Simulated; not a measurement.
# SrZrO3, PBE: a self-consistent calculation at fixed positions

Program: an electronic-structure code (development build), plane waves with its own PAW datasets. The cell is strained, with displaced atoms. It was generated, and needn't be a real material.

## Input

Lengths are in Å, energies in eV and positions fractional. Keys for the starting density, mixing and convergence are left out.

```yaml
crystal:
  lattice:
    - [4.222066, -0.176519, -0.097388]
    - [-0.176519, 4.053136, 0.095805]
    - [-0.097388, 0.095805, 4.23306]
  atoms:
    - { symbol: Sr, position: [0.046055, 0.028371, 0.962669] }
    - { symbol: Zr, position: [0.480327, 0.479668, 0.476372] }
    - { symbol: O, position: [0.525053, 0.437461, 0.94054] }
    - { symbol: O, position: [0.990573, 0.475167, 0.517843] }
    - { symbol: O, position: [0.486809, 0.006032, 0.477575] }
kpoints:
  mp_grid: { grid: [4, 5, 4], shift: [0.5, 0.0, 0.0] }
magnetization:
  spin_polarized: false
scf:
  occupations: { method: fermi_dirac }
  lower_state_search: "off"
hamiltonian:
  pseudopotentials: { kind: paw }
  xc: pbe
basis:
  ecutwfc: 420
```

## Result

- Free energy: -9438.2821 eV per cell, -1887.6564 eV per atom (its zero depends on the PAW datasets)
- Energy extrapolated to zero smearing: -9438.2821 eV per cell
- Valence electrons: 40
- k-points at the start of the run: 40
- Spin: not polarised

Electrons near each atom are the smooth valence density's integral over a sphere (radii in Å: Sr 1.40, Zr 1.40, O 0.95). The spheres may overlap, only waves up to 11 Å⁻¹ are summed, and the values aren't ionic charges.

| Atom | Electrons |
|---|---|
| Sr 1 | 8.02 |
| Zr 2 | 10.67 |
| O 3 | 5.73 |
| O 4 | 5.71 |
| O 5 | 5.78 |

Long-wave Fourier components of the smooth valence density, as the integral over the cell of the density times exp(-iG·r), in electrons:

| h k l | d, Å | Re | Im |
|---|---|---|---|
| 0 0 1 | 4.227 | -7.31 | 2.15 |
| 1 0 0 | 4.207 | -7.04 | -2.10 |
| 0 1 0 | 4.039 | -6.37 | -5.17 |
| 1 0 -1 | 3.048 | 6.13 | -1.20 |
| 1 -1 0 | 3.044 | 5.40 | -3.09 |
| 0 1 1 | 2.986 | 6.96 | -1.61 |
| 1 0 1 | 2.920 | 5.49 | 1.58 |
| 0 1 -1 | 2.859 | 5.07 | 0.02 |
| 1 1 0 | 2.799 | 4.70 | -0.66 |
| 1 -1 -1 | 2.548 | 9.31 | -3.80 |
| 1 -1 1 | 2.398 | 10.1 | -0.69 |
| 1 1 1 | 2.335 | 9.54 | 0.78 |
| 1 1 -1 | 2.332 | 9.05 | -2.18 |
| 0 0 2 | 2.113 | 14.5 | 4.71 |

This state isn't known to be the ground state.
